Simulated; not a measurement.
# Cu4Cl4O2, r2SCAN +U: a self-consistent calculation at fixed positions

Program: an electronic-structure code (development build), plane waves with its own PAW datasets. The cell matches entry 9004694 of the Crystallography Open Database, at 0.981 times its volume per atom. It carries a charge of +2 e.

## Input

Lengths are in Å, energies in eV and positions fractional. Keys for the starting density, mixing and convergence are left out.

```yaml
crystal:
  lattice:
    - [0.0, 4.7671815, 4.81839558]
    - [3.71021427, 0.0, 4.81839558]
    - [3.71021427, 4.7671815, 0.0]
  atoms:
    - { symbol: Cu, position: [0.5, 0.5, 0.5] }
    - { symbol: Cu, position: [0.5, 0.5, 0.0] }
    - { symbol: Cu, position: [0.0, 0.5, 0.5] }
    - { symbol: Cu, position: [0.5, 0.0, 0.5] }
    - { symbol: Cl, position: [0.32431, 0.32431, 0.92569] }
    - { symbol: Cl, position: [0.92569, 0.92569, 0.32431] }
    - { symbol: Cl, position: [0.67569, 0.67569, 0.07431] }
    - { symbol: Cl, position: [0.07431, 0.07431, 0.67569] }
    - { symbol: O, position: [0.625, 0.625, 0.625] }
    - { symbol: O, position: [0.375, 0.375, 0.375] }
kpoints:
  mp_grid: { grid: [4, 4, 4], shift: [0.5, 0.0, 0.5] }
magnetization:
  spin_polarized: true
scf:
  occupations: { method: fermi_dirac }
hamiltonian:
  pseudopotentials: { kind: paw }
  xc: r2scan
  hubbard:
    projectors: atomic
    sites: [{ species: Cu, l: d, u: 4.76, j: 0.67 }]
total_charge: 2
basis:
  ecutwfc: 500
```

## Result

- Free energy: -32006.6926 eV per cell, -3200.6693 eV per atom (its zero depends on the PAW datasets)
- Energy extrapolated to zero smearing: -32006.6267 eV per cell
- Valence electrons: 114
- k-points at the start of the run: 15
- Spin: collinear
- Total spin moment of the cell: about 2.1 μB

Electrons near each atom are the smooth valence density's integral over a sphere (radii in Å: Cu 1.40, Cl 1.28, O 0.95). The spheres may overlap, only waves up to 11 Å⁻¹ are summed, and the values aren't ionic charges. The spin moments are the program's own, from other spheres that don't overlap.

| Atom | Electrons | Spin moment, μB |
|---|---|---|
| Cu 1 | 18.69 | 0.46 |
| Cu 2 | 18.69 | 0.46 |
| Cu 3 | 18.69 | 0.46 |
| Cu 4 | 18.69 | 0.46 |
| Cl 5 | 6.08 | 0.02 |
| Cl 6 | 6.08 | 0.02 |
| Cl 7 | 6.08 | 0.02 |
| Cl 8 | 6.08 | 0.02 |
| O 9 | 5.62 | 0.08 |
| O 10 | 5.62 | 0.08 |

Long-wave Fourier components of the smooth valence density, as the integral over the cell of the density times exp(-iG·r), in electrons:

| h k l | d, Å | Re | Im |
|---|---|---|---|
| 0 0 1 | 5.004 | -36.5 | 0.00 |
| 0 1 0 | 5.004 | -36.5 | 0.00 |
| 1 0 0 | 5.004 | -36.5 | 0.00 |
| 1 1 1 | 5.004 | 36.5 | 0.00 |
| 2 1 1 | 3.389 | 3.57 | 0.00 |
| 0 1 -1 | 3.389 | -3.57 | 0.00 |
| 1 2 1 | 2.940 | 2.07 | 0.00 |
| 1 0 -1 | 2.940 | -2.07 | 0.00 |
| 1 1 2 | 2.928 | -21.8 | 0.00 |
| 1 -1 0 | 2.928 | 21.8 | 0.00 |
| 1 1 -1 | 2.816 | 15.0 | 0.00 |
| 1 2 0 | 2.816 | -15.0 | 0.00 |
| 2 1 0 | 2.816 | -15.0 | 0.00 |
| 2 2 1 | 2.816 | -15.0 | 0.00 |

This state isn't known to be the ground state.
